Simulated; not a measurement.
# LiCl, r2SCAN: a self-consistent calculation at fixed positions

Program: an electronic-structure code (development build), plane waves with its own PAW datasets. The cell matches entry 1010326 of the Crystallography Open Database, at 0.974 times its volume per atom.

## Input

Lengths are in Å, energies in eV and positions fractional. Keys for the starting density, mixing and convergence are left out.

```yaml
crystal:
  lattice:
    - [0.0, 2.549191, 2.549191]
    - [2.549191, 0.0, 2.549191]
    - [2.549191, 2.549191, 0.0]
  atoms:
    - { symbol: Li, position: [0.0, 0.0, 0.0] }
    - { symbol: Cl, position: [0.5, 0.5, 0.5] }
kpoints:
  mp_grid: { grid: [6, 6, 6], shift: [0.0, 0.0, 0.0] }
magnetization:
  spin_polarized: false
scf:
  occupations: { method: cold, width: 0.2205 }
  lower_state_search: "off"
hamiltonian:
  pseudopotentials: { kind: paw }
  xc: r2scan
basis:
  ecutwfc: 500
```

## Result

- Free energy: -1292.7928 eV per cell, -646.3964 eV per atom (its zero depends on the PAW datasets)
- Energy extrapolated to zero smearing: -1292.7928 eV per cell
- Valence electrons: 10
- k-points at the start of the run: 16
- Spin: not polarised

Electrons near each atom are the smooth valence density's integral over a sphere (radii in Å: Li 1.40, Cl 1.28). The spheres may overlap, only waves up to 11 Å⁻¹ are summed, and the values aren't ionic charges.

| Atom | Electrons |
|---|---|
| Li 1 | 2.67 |
| Cl 2 | 6.30 |

Long-wave Fourier components of the smooth valence density, as its integral over the cell times exp(-iG·r), in electrons:

| h k l | d, Å | Re | Im |
|---|---|---|---|
| 0 0 1 | 2.944 | -1.66 | 0.00 |
| 0 1 0 | 2.944 | -1.66 | 0.00 |
| 1 0 0 | 2.944 | -1.66 | 0.00 |
| 1 1 1 | 2.944 | -1.66 | 0.00 |
| 0 1 1 | 2.549 | 4.36 | 0.00 |
| 1 0 1 | 2.549 | 4.36 | 0.00 |
| 1 1 0 | 2.549 | 4.36 | 0.00 |
| 0 1 -1 | 1.803 | 2.28 | 0.00 |
| 1 0 -1 | 1.803 | 2.28 | 0.00 |
| 1 1 2 | 1.803 | 2.28 | 0.00 |
| 1 2 1 | 1.803 | 2.28 | 0.00 |
| 1 -1 0 | 1.803 | 2.28 | 0.00 |
| 2 1 1 | 1.803 | 2.28 | 0.00 |
| 0 1 2 | 1.537 | 0.99 | 0.00 |

This state isn't known to be the ground state.
